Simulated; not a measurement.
# Si2LaZn2, a composed functional: a self-consistent calculation at fixed positions

Program: an electronic-structure code (development build), plane waves with its own PAW datasets. The cell is a known structure type with other elements put in, then strained and with its atoms displaced. It was generated, and needn't be a real material.

## Input

Lengths are in Å, energies in eV and positions fractional. Keys for the starting density, mixing and convergence are left out.

```yaml
crystal:
  lattice:
    - [7.9e-05, 4.243212, 0.000905]
    - [4.248211, 7.9e-05, -0.003661]
    - [2.128863, 2.12048, -5.471949]
  atoms:
    - { symbol: Si, position: [0.367327, 0.373843, 0.234062] }
    - { symbol: Si, position: [0.61096, 0.61072, 0.788673] }
    - { symbol: La, position: [0.952231, 0.973312, 0.024648] }
    - { symbol: Zn, position: [0.74373, 0.251999, 0.519741] }
    - { symbol: Zn, position: [0.273298, 0.769381, 0.504592] }
kpoints:
  mp_grid: { grid: [3, 3, 2], shift: [0, 0, 0] }
magnetization:
  spin_polarized: false
scf:
  occupations: { method: gaussian, width: 0.2275 }
hamiltonian:
  pseudopotentials: { kind: paw }
  xc:
    exchange: pbe
    correlation: pbe
    exx: { coeff: 0.261, omega: 0.152 }
basis:
  ecutwfc: 420
```

## Result

The hybrid ran on the mesh above. Its free energy and density were then corrected to a 5×5×4 mesh, by adding the change that a PBE run showed between the two meshes.

- Free energy: -14167.4071 eV per cell, -2833.4814 eV per atom (its zero depends on the PAW datasets)
- Valence electrons: 43
- k-points at the start of the run: 10
- Spin: not polarised

Electrons near each atom are the smooth valence density's integral over a sphere (radii in Å: Si 1.40, La 1.40, Zn 1.40). The spheres may overlap, only waves up to 11 Å⁻¹ are summed, and the values aren't ionic charges.

| Atom | Electrons |
|---|---|
| Si 1 | 3.40 |
| Si 2 | 3.39 |
| La 3 | 8.17 |
| Zn 4 | 11.27 |
| Zn 5 | 11.28 |

Long-wave Fourier components of the smooth valence density, as its integral over the cell times exp(-iG·r), in electrons:

| h k l | d, Å | Re | Im |
|---|---|---|---|
| 0 0 1 | 5.471 | -12.5 | 0.34 |
| 0 1 1 | 3.962 | 2.58 | 0.18 |
| 0 1 0 | 3.958 | 3.93 | 0.78 |
| 1 0 0 | 3.957 | 0.98 | 1.66 |
| 1 0 1 | 3.955 | 3.46 | 0.77 |
| 1 1 1 | 3.002 | -10.7 | 4.63 |
| 1 -1 0 | 3.002 | -10.9 | 0.33 |
| 0 1 2 | 2.770 | 3.49 | -0.40 |
| 1 0 -1 | 2.766 | 6.25 | 1.67 |
| 1 0 2 | 2.765 | 4.14 | -0.08 |
| 0 1 -1 | 2.765 | 2.47 | 1.17 |
| 0 0 2 | 2.735 | 17.3 | -3.21 |
| 1 -1 -1 | 2.634 | 18.6 | 2.27 |
| 1 1 2 | 2.633 | 18.4 | -3.79 |

This state isn't known to be the ground state.
